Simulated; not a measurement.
# Pt3Tl, a composed functional: a self-consistent calculation at fixed positions

Program: an electronic-structure code (development build), plane waves with its own PAW datasets. The cell is a known structure type with other elements put in, then strained and with its atoms displaced. It was generated, and needn't be a real material.

## Input

Lengths are in Å, energies in eV and positions fractional. Keys for the starting density, mixing and convergence are left out.

```yaml
crystal:
  lattice:
    - [4.084696, 0.023705, -0.009035]
    - [0.023705, 4.063876, 0.023758]
    - [-0.009035, 0.023758, 4.055245]
  atoms:
    - { symbol: Pt, position: [0.011853, 0.503791, 0.498899] }
    - { symbol: Pt, position: [0.492296, 0.007766, 0.495722] }
    - { symbol: Pt, position: [0.498936, 0.520246, 0.008434] }
    - { symbol: Tl, position: [0.00525, 0.986789, 0.014743] }
kpoints:
  mp_grid: { grid: [5, 5, 5], shift: [0.0, 0.5, 0.0] }
magnetization:
  spin_polarized: false
scf:
  occupations: { method: fermi_dirac, width: 0.0617 }
  lower_state_search: "off"
hamiltonian:
  pseudopotentials: { kind: paw }
  xc: { exchange: rpbe, correlation: lyp }
basis:
  ecutwfc: 420
```

## Result

- Free energy: -49010.8440 eV per cell, -12252.7110 eV per atom (its zero depends on the PAW datasets)
- Energy extrapolated to zero smearing: -49010.8205 eV per cell
- Valence electrons: 67
- k-points at the start of the run: 63
- Spin: not polarised

Electrons near each atom are the smooth valence density's integral over a sphere (radii in Å: Pt 1.40, Tl 1.40). The spheres may overlap, only waves up to 11 Å⁻¹ are summed, and the values aren't ionic charges.

| Atom | Electrons |
|---|---|
| Pt 1 | 17.01 |
| Pt 2 | 17.00 |
| Pt 3 | 17.01 |
| Tl 4 | 11.52 |

Long-wave Fourier components of the smooth valence density, as its integral over the cell times exp(-iG·r), in electrons:

| h k l | d, Å | Re | Im |
|---|---|---|---|
| 1 0 0 | 4.085 | -4.61 | -2.05 |
| 0 1 0 | 4.064 | -4.52 | 2.12 |
| 0 0 1 | 4.055 | -4.63 | -2.00 |
| 1 1 0 | 2.898 | -3.91 | 0.10 |
| 0 1 1 | 2.887 | -3.69 | 1.87 |
| 1 0 -1 | 2.884 | -3.83 | 0.85 |
| 1 0 1 | 2.871 | -3.90 | 1.15 |
| 1 -1 0 | 2.864 | -3.92 | 0.15 |
| 0 1 -1 | 2.854 | -3.88 | 2.38 |
| 1 1 1 | 2.363 | 29.7 | -2.18 |
| 1 -1 -1 | 2.352 | 29.5 | 1.52 |
| 1 1 -1 | 2.352 | 29.6 | -0.94 |
| 1 -1 1 | 2.327 | 29.1 | 0.29 |
| 2 0 0 | 2.042 | 23.7 | -0.52 |

This state isn't known to be the ground state.
